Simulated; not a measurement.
# Y2Fe2O6, r2SCAN +U: a self-consistent calculation at fixed positions

Program: an electronic-structure code (development build), plane waves with its own PAW datasets. The cell is a known structure type with other elements put in, then strained and with its atoms displaced. It was generated, and needn't be a real material.

## Input

Lengths are in Å, energies in eV and positions fractional. Keys for the starting density, mixing and convergence are left out.

```yaml
crystal:
  lattice:
    - [2.715209, 1.374667, 4.394331]
    - [-2.776513, 1.519835, 4.380442]
    - [0.095068, -3.162652, 4.482917]
  atoms:
    - { symbol: "Y", position: [0.319091, 0.271238, 0.181882] }
    - { symbol: "Y", position: [0.752304, 0.763564, 0.728217] }
    - { symbol: Fe, position: [0.023741, 0.994513, 0.974029], spin: 4.0 }
    - { symbol: Fe, position: [0.539144, 0.512491, 0.452898], spin: -4.0 }
    - { symbol: O, position: [0.297883, 0.155338, 0.792881] }
    - { symbol: O, position: [0.816861, 0.295603, 0.18917] }
    - { symbol: O, position: [0.149799, 0.764926, 0.339768] }
    - { symbol: O, position: [0.693422, 0.83122, 0.269811] }
    - { symbol: O, position: [0.252063, 0.665823, 0.826349] }
    - { symbol: O, position: [0.810348, 0.257118, 0.673334] }
kpoints:
  mp_grid: { grid: [4, 4, 4], shift: [0.5, 0.0, 0.5] }
magnetization:
  spin_polarized: true
scf:
  occupations: { method: methfessel_paxton, width: 0.1113 }
hamiltonian:
  pseudopotentials: { kind: paw }
  xc: r2scan
  hubbard:
    projectors: all-electron-ortho-atomic
    sites: [{ species: Fe, l: d, u_eff: 1.04 }]
basis:
  ecutwfc: 500
```

## Result

- Free energy: -20110.8757 eV per cell, -2011.0876 eV per atom (its zero depends on the PAW datasets)
- Energy extrapolated to zero smearing: -20110.8757 eV per cell
- Valence electrons: 90
- k-points at the start of the run: 32
- Spin: collinear
- Total spin moment of the cell: about 0.0 μB

Electrons near each atom are the smooth valence density's integral over a sphere (radii in Å: Y 1.40, Fe 1.40, O 0.95). The spheres may overlap, only waves up to 11 Å⁻¹ are summed, and the values aren't ionic charges. The spin moments are the program's own, from other spheres that don't overlap.

| Atom | Electrons | Spin moment, μB |
|---|---|---|
| Y 1 | 8.86 | 0.00 |
| Y 2 | 8.89 | 0.00 |
| Fe 3 | 17.15 | 3.39 |
| Fe 4 | 16.27 | -3.63 |
| O 5 | 5.89 | 0.12 |
| O 6 | 5.77 | -0.10 |
| O 7 | 5.77 | -0.02 |
| O 8 | 5.85 | -0.07 |
| O 9 | 5.82 | 0.06 |
| O 10 | 5.74 | -0.01 |

Long-wave Fourier components of the smooth valence density, as the integral over the cell of the density times exp(-iG·r), in electrons:

| h k l | d, Å | Re | Im |
|---|---|---|---|
| 0 1 0 | 4.500 | 1.35 | 1.26 |
| 1 1 1 | 4.416 | 0.51 | 1.01 |
| 0 0 1 | 4.403 | 2.30 | -1.24 |
| 1 0 0 | 4.326 | 1.12 | 1.97 |
| 1 0 1 | 3.947 | 20.8 | -5.16 |
| 0 1 1 | 3.813 | 19.2 | -0.24 |
| 1 1 0 | 3.709 | 19.7 | -2.22 |
| 1 -1 0 | 2.743 | 20.3 | -3.53 |
| 1 1 2 | 2.742 | 22.6 | 6.35 |
| 0 1 -1 | 2.741 | 20.3 | -9.30 |
| 1 2 1 | 2.701 | 25.0 | -1.46 |
| 2 1 1 | 2.667 | 20.5 | -9.23 |
| 1 0 -1 | 2.619 | 15.7 | -12.5 |
| 1 -1 1 | 2.385 | 1.56 | -1.06 |

This state isn't known to be the ground state.
